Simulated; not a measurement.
# C2ONH5F2, r2SCANh: a self-consistent calculation at fixed positions

Program: an electronic-structure code (development build), plane waves with its own PAW datasets. The system is an isolated atom, molecule or cluster in a periodic box.

## Input

Lengths are in Å, energies in eV and positions fractional. Keys for the starting density, mixing and convergence are left out.

```yaml
crystal:
  lattice:
    - [9.813691, 0.0, 0.0]
    - [0.0, 11.23079, 0.0]
    - [0.0, 0.0, 11.178485]
  atoms:
    - { symbol: C, position: [0.447001471, 0.619364495, 0.586205705] }
    - { symbol: O, position: [0.378439516, 0.501874206, 0.522957982] }
    - { symbol: "N", position: [0.486179856, 0.417291231, 0.535566115] }
    - { symbol: C, position: [0.543175204, 0.420565412, 0.427144304] }
    - { symbol: H, position: [0.464767161, 0.591670761, 0.678521015] }
    - { symbol: H, position: [0.525616937, 0.645560581, 0.539635192] }
    - { symbol: H, position: [0.366187214, 0.680018227, 0.579770069] }
    - { symbol: F, position: [0.422137607, 0.319981773, 0.546981683] }
    - { symbol: F, position: [0.462582604, 0.38745812, 0.321478985] }
    - { symbol: H, position: [0.633812786, 0.349615382, 0.415806232] }
    - { symbol: H, position: [0.602205829, 0.509851674, 0.40965747] }
kpoints:
  mp_grid: { grid: [1, 1, 1], shift: [0, 0, 0] }
magnetization:
  spin_polarized: false
scf:
  occupations: { method: fixed }
hamiltonian:
  pseudopotentials: { kind: paw }
  xc: r2scanh
basis:
  ecutwfc: 500
```

## Result

- Free energy: -3148.5994 eV per cell, -286.2363 eV per atom (its zero depends on the PAW datasets)
- Valence electrons: 38
- k-points at the start of the run: 1
- Spin: not polarised

Electrons near each atom are the smooth valence density's integral over a sphere (radii in Å: C 1.06, O 0.95, N 1.02, H 0.66, F 0.96). The spheres may overlap, only waves up to 11 Å⁻¹ are summed, and the values aren't ionic charges.

| Atom | Electrons |
|---|---|
| C 1 | 4.54 |
| O 2 | 5.78 |
| N 3 | 6.13 |
| C 4 | 4.81 |
| H 5 | 0.88 |
| H 6 | 1.04 |
| H 7 | 0.94 |
| F 8 | 7.01 |
| F 9 | 6.77 |
| H 10 | 0.77 |
| H 11 | 0.79 |

Long-wave Fourier components of the smooth valence density, as its integral over the cell times exp(-iG·r), in electrons:

| h k l | d, Å | Re | Im |
|---|---|---|---|
| 0 1 0 | 11.231 | -27.7 | -11.0 |
| 0 0 1 | 11.178 | -30.5 | -1.52 |
| 1 0 0 | 9.814 | -32.7 | -9.17 |
| 0 1 1 | 7.923 | 17.1 | 10.2 |
| 0 1 -1 | 7.923 | 27.4 | 6.48 |
| 1 1 0 | 7.390 | 22.1 | 16.4 |
| 1 -1 0 | 7.390 | 25.5 | -3.55 |
| 1 0 1 | 7.375 | 28.1 | 9.54 |
| 1 0 -1 | 7.375 | 23.8 | 5.98 |
| 1 1 1 | 6.165 | -14.2 | -14.5 |
| 1 1 -1 | 6.165 | -20.7 | -11.3 |
| 1 -1 1 | 6.165 | -26.2 | -0.31 |
| 1 -1 -1 | 6.165 | -14.0 | 4.39 |
| 0 2 0 | 5.615 | 6.89 | 13.0 |

This state isn't known to be the ground state.
